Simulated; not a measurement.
# CrCaF6, LDA: a self-consistent calculation at fixed positions

Program: an electronic-structure code (development build), plane waves with its own PAW datasets. The cell is strained, with displaced atoms. It was generated, and needn't be a real material.

## Input

Lengths are in Å, energies in eV and positions fractional. Keys for the starting density, mixing and convergence are left out.

```yaml
crystal:
  lattice:
    - [2.72777, 4.714041, 0.012094]
    - [-2.672634, 4.682209, 0.000737]
    - [-0.008337, -3.125534, 4.750647]
  atoms:
    - { symbol: Cr, position: [0.001122, 0.989737, 7.0e-06] }
    - { symbol: Ca, position: [0.495741, 0.49956, 0.501702] }
    - { symbol: F, position: [0.216344, 0.630241, 0.770606] }
    - { symbol: F, position: [0.927719, 0.220673, 0.778463] }
    - { symbol: F, position: [0.637331, 0.910501, 0.773957] }
    - { symbol: F, position: [0.786384, 0.365484, 0.223144] }
    - { symbol: F, position: [0.068532, 0.778526, 0.225775] }
    - { symbol: F, position: [0.377508, 0.069156, 0.231288] }
kpoints:
  mp_grid: { grid: [4, 4, 4], shift: [0.5, 0.0, 0.5] }
magnetization:
  spin_polarized: false
scf:
  occupations: { method: fermi_dirac }
  lower_state_search: "off"
hamiltonian:
  pseudopotentials: { kind: paw }
  xc: lda
basis:
  ecutwfc: 420
```

## Result

- Free energy: -9863.8718 eV per cell, -1232.9840 eV per atom (its zero depends on the PAW datasets)
- Energy extrapolated to zero smearing: -9863.6857 eV per cell
- Valence electrons: 66
- k-points at the start of the run: 32
- Spin: not polarised

Electrons near each atom are the smooth valence density's integral over a sphere (radii in Å: Cr 1.40, Ca 1.40, F 0.96). The spheres may overlap, only waves up to 11 Å⁻¹ are summed, and the values aren't ionic charges.

| Atom | Electrons |
|---|---|
| Cr 1 | 14.10 |
| Ca 2 | 8.44 |
| F 3 | 6.65 |
| F 4 | 6.63 |
| F 5 | 6.65 |
| F 6 | 6.64 |
| F 7 | 6.65 |
| F 8 | 6.63 |

Long-wave Fourier components of the smooth valence density, as its integral over the cell times exp(-iG·r), in electrons:

| h k l | d, Å | Re | Im |
|---|---|---|---|
| 0 0 1 | 4.755 | 9.62 | 0.06 |
| 1 0 0 | 4.476 | 9.38 | 0.25 |
| 1 1 -1 | 4.458 | 8.54 | -0.02 |
| 0 1 0 | 4.425 | 8.68 | 1.26 |
| 1 1 0 | 3.928 | 19.6 | 0.71 |
| 1 0 -1 | 3.919 | 20.4 | 0.43 |
| 0 1 -1 | 3.904 | 20.5 | 1.12 |
| 1 0 1 | 2.849 | 13.2 | 0.70 |
| 1 1 -2 | 2.837 | 12.8 | 1.07 |
| 0 1 1 | 2.829 | 12.1 | -0.07 |
| 2 1 -1 | 2.723 | -0.84 | 0.82 |
| 1 -1 0 | 2.700 | -0.48 | -0.03 |
| 1 2 -1 | 2.696 | -0.82 | 0.70 |
| 1 1 1 | 2.441 | 0.67 | 0.21 |

This state isn't known to be the ground state.
